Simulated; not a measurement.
# I2O2Br2, a composed functional: a self-consistent calculation at fixed positions

Program: an electronic-structure code (development build), plane waves with its own PAW datasets. The cell matches entry 9009193 of the Crystallography Open Database, at 1.046 times its volume per atom.

## Input

Lengths are in Å, energies in eV and positions fractional. Keys for the starting density, mixing and convergence are left out.

```yaml
crystal:
  lattice:
    - [4.109858, 0.0, 0.0]
    - [0.0, 3.665274, 0.0]
    - [0.0, 0.0, 8.778997]
  atoms:
    - { symbol: I, position: [0.0, 0.5, 0.113] }
    - { symbol: I, position: [0.5, 0.0, 0.887] }
    - { symbol: O, position: [0.0, 0.0, 0.98] }
    - { symbol: O, position: [0.5, 0.5, 0.02] }
    - { symbol: Br, position: [0.0, 0.0, 0.336] }
    - { symbol: Br, position: [0.5, 0.5, 0.664] }
kpoints:
  mp_grid: { grid: [5, 5, 2], shift: [0.5, 0.0, 0.0] }
magnetization:
  spin_polarized: false
scf:
  occupations: { method: fermi_dirac }
  lower_state_search: "off"
hamiltonian:
  pseudopotentials: { kind: paw }
  xc: { exchange: r2scan, correlation: pbe }
basis:
  ecutwfc: 500
```

## Result

- Free energy: -21765.9489 eV per cell, -3627.6581 eV per atom (its zero depends on the PAW datasets)
- Energy extrapolated to zero smearing: -21765.9095 eV per cell
- Valence electrons: 60
- k-points at the start of the run: 18
- Spin: not polarised

Electrons near each atom are the smooth valence density's integral over a sphere (radii in Å: I 1.40, O 0.95, Br 1.40). The spheres may overlap, only waves up to 11 Å⁻¹ are summed, and the values aren't ionic charges.

| Atom | Electrons |
|---|---|
| I 1 | 15.15 |
| I 2 | 15.15 |
| O 3 | 5.72 |
| O 4 | 5.72 |
| Br 5 | 6.14 |
| Br 6 | 6.14 |

Long-wave Fourier components of the smooth valence density, as its integral over the cell times exp(-iG·r), in electrons:

| h k l | d, Å | Re | Im |
|---|---|---|---|
| 0 0 1 | 8.779 | 28.7 | 0.00 |
| 0 0 2 | 4.389 | 9.49 | 0.00 |
| 1 0 1 | 3.722 | 0.00 | -20.6 |
| 1 0 -1 | 3.722 | 0.00 | 20.6 |
| 0 1 1 | 3.382 | 0.00 | 9.48 |
| 0 1 -1 | 3.382 | 0.00 | -9.48 |
| 1 0 2 | 3.000 | 0.00 | -12.5 |
| 1 0 -2 | 3.000 | 0.00 | 12.5 |
| 0 0 3 | 2.926 | 3.22 | 0.00 |
| 0 1 2 | 2.813 | 0.00 | 25.3 |
| 0 1 -2 | 2.813 | 0.00 | -25.3 |
| 1 1 0 | 2.736 | -5.44 | 0.00 |
| 1 -1 0 | 2.736 | -5.44 | 0.00 |
| 1 1 1 | 2.612 | -7.54 | 0.00 |

This state isn't known to be the ground state.
